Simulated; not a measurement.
# Rh3B2Pr, a composed functional: a self-consistent calculation at fixed positions

Program: an electronic-structure code (development build), plane waves with its own PAW datasets. The cell is a known structure type with other elements put in, at an estimated volume. It was generated, and needn't be a real material.

## Input

Lengths are in Å, energies in eV and positions fractional. Keys for the starting density, mixing and convergence are left out.

```yaml
crystal:
  lattice:
    - [5.55961384, 0.0, 0.0]
    - [2.77980743, -4.8172905, 0.0]
    - [0.05044681, 0.0, -3.21874494]
  atoms:
    - { symbol: Rh, position: [0.5, 0.5, 0.5] }
    - { symbol: Rh, position: [0.0, 0.5, 0.5] }
    - { symbol: B, position: [0.336, 0.328, 0.0] }
    - { symbol: B, position: [0.664, 0.672, 0.0] }
    - { symbol: Pr, position: [0.0, 0.0, 0.0] }
    - { symbol: Rh, position: [0.5, 0.0, 0.5] }
kpoints:
  mp_grid: { grid: [4, 4, 6], shift: [0.0, 0.0, 0.0] }
magnetization:
  spin_polarized: false
scf:
  occupations: { method: fermi_dirac, width: 0.0374 }
  lower_state_search: "off"
hamiltonian:
  pseudopotentials: { kind: paw }
  xc:
    exchange: { pbe: { weight: 1.0, kappa: 0.916, mu: 0.1458 } }
    correlation: pbe
basis:
  ecutwfc: 420
```

## Result

- Free energy: -26211.4849 eV per cell, -4368.5808 eV per atom (its zero depends on the PAW datasets)
- Energy extrapolated to zero smearing: -26211.4424 eV per cell
- Valence electrons: 70
- k-points at the start of the run: 34
- Spin: not polarised

Electrons near each atom are the smooth valence density's integral over a sphere (radii in Å: Rh 1.40, B 1.15, Pr 1.40). The spheres may overlap, only waves up to 11 Å⁻¹ are summed, and the values aren't ionic charges.

| Atom | Electrons |
|---|---|
| Rh 1 | 16.42 |
| Rh 2 | 16.42 |
| B 3 | 2.78 |
| B 4 | 2.78 |
| Pr 5 | 10.42 |
| Rh 6 | 16.46 |

Long-wave Fourier components of the smooth valence density, as the integral over the cell of the density times exp(-iG·r), in electrons:

| h k l | d, Å | Re | Im |
|---|---|---|---|
| 0 1 0 | 4.817 | -7.07 | 0.00 |
| 1 0 0 | 4.815 | -7.25 | 0.00 |
| 1 1 0 | 4.815 | -7.25 | 0.00 |
| 0 0 1 | 3.219 | -24.8 | 0.00 |
| 1 2 0 | 2.781 | -2.92 | 0.00 |
| 1 -1 0 | 2.781 | -2.92 | 0.00 |
| 2 1 0 | 2.780 | -2.92 | 0.00 |
| 1 0 1 | 2.693 | 13.2 | 0.00 |
| 1 1 1 | 2.693 | 13.2 | 0.00 |
| 0 1 1 | 2.676 | 13.2 | 0.00 |
| 0 1 -1 | 2.676 | 13.2 | 0.00 |
| 1 0 -1 | 2.659 | 13.0 | 0.00 |
| 1 1 -1 | 2.659 | 13.0 | 0.00 |
| 0 2 0 | 2.409 | 28.4 | 0.00 |

This state isn't known to be the ground state. Spin polarisation was switched off, and a magnetic state may lie much lower.
